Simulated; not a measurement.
# Ge2DyAl2, r2SCAN: a self-consistent calculation at fixed positions

Program: an electronic-structure code (development build), plane waves with its own PAW datasets. The cell is a known structure type with other elements put in, then strained and with its atoms displaced. It was generated, and needn't be a real material.

## Input

Lengths are in Å, energies in eV and positions fractional. Keys for the starting density, mixing and convergence are left out.

```yaml
crystal:
  lattice:
    - [4.248243, 0.041112, -0.041481]
    - [-2.088517, 3.675556, 0.056731]
    - [-0.065111, 0.065232, 6.745033]
  atoms:
    - { symbol: Ge, position: [0.289816, 0.663874, 0.260741] }
    - { symbol: Ge, position: [0.681726, 0.341451, 0.744436] }
    - { symbol: Dy, position: [0.004948, 0.056649, 0.999473] }
    - { symbol: Al, position: [0.294417, 0.677433, 0.661656] }
    - { symbol: Al, position: [0.621518, 0.350169, 0.357037] }
kpoints:
  mp_grid: { grid: [5, 5, 3], shift: [0.5, 0.0, 0.5] }
magnetization:
  spin_polarized: false
scf:
  occupations: { method: fermi_dirac }
hamiltonian:
  pseudopotentials: { kind: paw }
  xc: r2scan
basis:
  ecutwfc: 500
```

## Result

- Free energy: -20302.2354 eV per cell, -4060.4471 eV per atom (its zero depends on the PAW datasets)
- Energy extrapolated to zero smearing: -20302.0663 eV per cell
- Valence electrons: 54
- k-points at the start of the run: 38
- Spin: not polarised

Electrons near each atom are the smooth valence density's integral over a sphere (radii in Å: Ge 1.40, Dy 1.40, Al 1.40). The spheres may overlap, only waves up to 11 Å⁻¹ are summed, and the values aren't ionic charges.

| Atom | Electrons |
|---|---|
| Ge 1 | 13.23 |
| Ge 2 | 13.30 |
| Dy 3 | 17.88 |
| Al 4 | 2.09 |
| Al 5 | 2.11 |

Long-wave Fourier components of the smooth valence density, as the integral over the cell of the density times exp(-iG·r), in electrons:

| h k l | d, Å | Re | Im |
|---|---|---|---|
| 0 0 1 | 6.743 | 14.0 | 0.23 |
| 1 0 0 | 3.714 | 6.21 | -1.36 |
| 0 1 0 | 3.695 | 0.97 | -4.76 |
| 1 -1 0 | 3.651 | -0.70 | 2.87 |
| 0 0 2 | 3.372 | -7.51 | 0.84 |
| 0 1 1 | 3.268 | 29.9 | -5.15 |
| 1 0 -1 | 3.263 | 32.4 | 1.40 |
| 1 -1 -1 | 3.247 | -1.34 | 2.88 |
| 1 0 1 | 3.243 | -4.27 | -1.50 |
| 0 1 -1 | 3.214 | -3.01 | -4.69 |
| 1 -1 1 | 3.176 | 28.1 | 5.53 |
| 0 1 2 | 2.515 | 18.2 | -4.15 |
| 1 -1 -2 | 2.511 | 22.4 | 5.03 |
| 1 0 -2 | 2.506 | 15.2 | 0.20 |

This state isn't known to be the ground state. Spin polarisation was switched off, and a magnetic state may lie much lower.
